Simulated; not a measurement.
# Cs2PdCl4, r2SCAN: a self-consistent calculation at fixed positions

Program: an electronic-structure code (development build), plane waves with its own PAW datasets. The cell is a known structure type with other elements put in, at an estimated volume. It was generated, and needn't be a real material.

## Input

Lengths are in Å, energies in eV and positions fractional. Keys for the starting density, mixing and convergence are left out.

```yaml
crystal:
  lattice:
    - [7.236541, 0.0, 0.0]
    - [0.0, 7.236541, 0.0]
    - [0.0, 0.0, 4.214463]
  atoms:
    - { symbol: Cs, position: [0.0, 0.5, 0.5] }
    - { symbol: Cs, position: [0.5, 0.0, 0.5] }
    - { symbol: Pd, position: [0.0, 0.0, 0.0] }
    - { symbol: Cl, position: [0.23, 0.23, 0.0] }
    - { symbol: Cl, position: [0.77, 0.23, 0.0] }
    - { symbol: Cl, position: [0.77, 0.77, 0.0] }
    - { symbol: Cl, position: [0.23, 0.77, 0.0] }
kpoints:
  mp_grid: { grid: [3, 3, 4], shift: [0.0, 0.0, 0.5] }
magnetization:
  spin_polarized: false
scf:
  occupations: { method: fermi_dirac }
  lower_state_search: "off"
hamiltonian:
  pseudopotentials: { kind: paw }
  xc: r2scan
basis:
  ecutwfc: 500
```

## Result

- Free energy: -22702.7917 eV per cell, -3243.2560 eV per atom (its zero depends on the PAW datasets)
- Energy extrapolated to zero smearing: -22702.7916 eV per cell
- Valence electrons: 64
- k-points at the start of the run: 6
- Spin: not polarised

Electrons near each atom are the smooth valence density's integral over a sphere (radii in Å: Cs 1.40, Pd 1.40, Cl 1.28). The spheres may overlap, only waves up to 11 Å⁻¹ are summed, and the values aren't ionic charges.

| Atom | Electrons |
|---|---|
| Cs 1 | 6.73 |
| Cs 2 | 6.73 |
| Pd 3 | 17.27 |
| Cl 4 | 6.26 |
| Cl 5 | 6.26 |
| Cl 6 | 6.26 |
| Cl 7 | 6.26 |

Long-wave Fourier components of the smooth valence density, as its integral over the cell times exp(-iG·r), in electrons:

| h k l | d, Å | Re | Im |
|---|---|---|---|
| 0 1 0 | 7.237 | 19.7 | 0.00 |
| 1 0 0 | 7.237 | 19.7 | 0.00 |
| 1 1 0 | 5.117 | 3.63 | 0.00 |
| 1 -1 0 | 5.117 | 3.63 | 0.00 |
| 0 0 1 | 4.215 | 24.1 | 0.00 |
| 0 1 1 | 3.642 | 15.3 | 0.00 |
| 0 1 -1 | 3.642 | 15.3 | 0.00 |
| 1 0 1 | 3.642 | 15.3 | 0.00 |
| 1 0 -1 | 3.642 | 15.3 | 0.00 |
| 0 2 0 | 3.618 | 4.28 | 0.00 |
| 2 0 0 | 3.618 | 4.28 | 0.00 |
| 1 1 1 | 3.253 | 19.4 | 0.00 |
| 1 1 -1 | 3.253 | 19.4 | 0.00 |
| 1 -1 1 | 3.253 | 19.4 | 0.00 |

This state isn't known to be the ground state.
